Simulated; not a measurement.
# Sc2YGe2, a composed functional: a self-consistent calculation at fixed positions

Program: an electronic-structure code (development build), plane waves with its own PAW datasets. The cell is a known structure type with other elements put in, at an estimated volume. It was generated, and needn't be a real material.

## Input

Lengths are in Å, energies in eV and positions fractional. Keys for the starting density, mixing and convergence are left out.

```yaml
crystal:
  lattice:
    - [0.0, 4.380659, 0.0]
    - [4.380659, 0.0, 0.0]
    - [2.190329, 2.190329, -5.149303]
  atoms:
    - { symbol: Sc, position: [0.75, 0.25, 0.5] }
    - { symbol: Sc, position: [0.25, 0.75, 0.5] }
    - { symbol: "Y", position: [0.0, 0.0, 0.0] }
    - { symbol: Ge, position: [0.375, 0.375, 0.25] }
    - { symbol: Ge, position: [0.625, 0.625, 0.75] }
kpoints:
  mp_grid: { grid: [5, 5, 4], shift: [0.0, 0.0, 0.0] }
magnetization:
  spin_polarized: false
scf:
  occupations: { method: cold, width: 0.0615 }
  lower_state_search: "off"
hamiltonian:
  pseudopotentials: { kind: paw }
  xc: { exchange: b88, correlation: pbe }
basis:
  ecutwfc: 420
```

## Result

- Free energy: -16756.4709 eV per cell, -3351.2942 eV per atom (its zero depends on the PAW datasets)
- Energy extrapolated to zero smearing: -16756.4706 eV per cell
- Valence electrons: 61
- k-points at the start of the run: 33
- Spin: not polarised

Electrons near each atom are the smooth valence density's integral over a sphere (radii in Å: Sc 1.40, Y 1.40, Ge 1.40). The spheres may overlap, only waves up to 11 Å⁻¹ are summed, and the values aren't ionic charges.

| Atom | Electrons |
|---|---|
| Sc 1 | 9.95 |
| Sc 2 | 9.95 |
| Y 3 | 8.79 |
| Ge 4 | 13.35 |
| Ge 5 | 13.35 |

Long-wave Fourier components of the smooth valence density, as its integral over the cell times exp(-iG·r), in electrons:

| h k l | d, Å | Re | Im |
|---|---|---|---|
| 0 0 1 | 5.149 | -9.70 | 0.00 |
| 0 1 0 | 4.031 | -8.95 | 0.00 |
| 0 1 1 | 4.031 | -8.95 | 0.00 |
| 1 0 0 | 4.031 | -8.95 | 0.00 |
| 1 0 1 | 4.031 | -8.95 | 0.00 |
| 1 -1 0 | 3.098 | 12.2 | 0.00 |
| 1 1 1 | 3.098 | 12.2 | 0.00 |
| 0 1 2 | 2.702 | 17.5 | 0.00 |
| 0 1 -1 | 2.702 | 17.5 | 0.00 |
| 1 0 2 | 2.702 | 17.5 | 0.00 |
| 1 0 -1 | 2.702 | 17.5 | 0.00 |
| 1 -1 1 | 2.654 | 15.8 | 0.00 |
| 1 -1 -1 | 2.654 | 15.8 | 0.00 |
| 1 1 0 | 2.654 | 15.8 | 0.00 |

This state isn't known to be the ground state.
